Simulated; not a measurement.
# Ni6Se4Pb4, revPBE: a self-consistent calculation at fixed positions

Program: an electronic-structure code (development build), plane waves with its own PAW datasets. The cell is a slab in vacuum. It was generated, and needn't be a real material.

## Input

Lengths are in Å, energies in eV and positions fractional. Keys for the starting density, mixing and convergence are left out.

```yaml
crystal:
  lattice:
    - [5.546092, 0.0, 0.0]
    - [-2.656975, 4.788266, 0.0]
    - [0.0, 0.0, 24.68781553]
  atoms:
    - { symbol: Ni, position: [0.230769, 0.271646, 0.47541161] }
    - { symbol: Ni, position: [0.911778, 0.625948, 0.65397947] }
    - { symbol: Ni, position: [0.225047, 0.802527, 0.47693162] }
    - { symbol: Ni, position: [0.902301, 0.118879, 0.6557006] }
    - { symbol: Ni, position: [0.389017, 0.133464, 0.38722747] }
    - { symbol: Ni, position: [0.080665, 0.464217, 0.56296841] }
    - { symbol: Se, position: [0.815943, 0.331703, 0.3442994] }
    - { symbol: Se, position: [0.473046, 0.668501, 0.52813862] }
    - { symbol: Se, position: [0.98117, 0.910266, 0.42467318] }
    - { symbol: Se, position: [0.67523, 0.263108, 0.60647019] }
    - { symbol: Pb, position: [0.401813, 0.631693, 0.38400467] }
    - { symbol: Pb, position: [0.050015, 0.957439, 0.56534723] }
    - { symbol: Pb, position: [0.723276, 0.280424, 0.47574045] }
    - { symbol: Pb, position: [0.39847, 0.619617, 0.65530755] }
kpoints:
  mp_grid: { grid: [4, 4, 1], shift: [0.5, 0.0, 0.0] }
magnetization:
  spin_polarized: false
scf:
  occupations: { method: cold, width: 0.1112 }
  lower_state_search: "off"
hamiltonian:
  pseudopotentials: { kind: paw }
  xc: revpbe
efield:
  axis: 3
  dipole_correction: true
basis:
  ecutwfc: 420
```

## Result

- Free energy: -104620.8516 eV per cell, -7472.9180 eV per atom (its zero depends on the PAW datasets)
- Energy extrapolated to zero smearing: -104620.8520 eV per cell
- Valence electrons: 228
- k-points at the start of the run: 8
- Spin: not polarised

Electrons near each atom are the smooth valence density's integral over a sphere (radii in Å: Ni 1.38, Se 1.40, Pb 1.40). The spheres may overlap, only waves up to 11 Å⁻¹ are summed, and the values aren't ionic charges.

| Atom | Electrons |
|---|---|
| Ni 1 | 18.07 |
| Ni 2 | 17.73 |
| Ni 3 | 18.15 |
| Ni 4 | 17.67 |
| Ni 5 | 17.87 |
| Ni 6 | 18.24 |
| Se 7 | 14.90 |
| Se 8 | 15.50 |
| Se 9 | 15.53 |
| Se 10 | 15.52 |
| Pb 11 | 11.95 |
| Pb 12 | 12.13 |
| Pb 13 | 12.06 |
| Pb 14 | 12.02 |

Long-wave Fourier components of the smooth valence density, as its integral over the cell times exp(-iG·r), in electrons:

| h k l | d, Å | Re | Im |
|---|---|---|---|
| 0 0 1 | 24.688 | -181 | 17.4 |
| 0 0 2 | 12.344 | 75.7 | -16.0 |
| 0 0 3 | 8.229 | 15.2 | -3.95 |
| 0 0 4 | 6.172 | -41.0 | 23.5 |
| 0 0 5 | 4.938 | 9.66 | -24.3 |
| 1 0 0 | 4.849 | 23.5 | -13.5 |
| 0 1 0 | 4.788 | -11.0 | -14.6 |
| 1 0 1 | 4.759 | -31.3 | 42.4 |
| 1 0 -1 | 4.759 | -1.49 | 0.66 |
| 1 -1 0 | 4.749 | -17.4 | 1.05 |
| 0 1 1 | 4.701 | -4.37 | -2.04 |
| 0 1 -1 | 4.701 | 16.9 | 21.2 |
| 1 -1 1 | 4.663 | -5.42 | 0.43 |
| 1 -1 -1 | 4.663 | 27.6 | -0.11 |

This state isn't known to be the ground state.
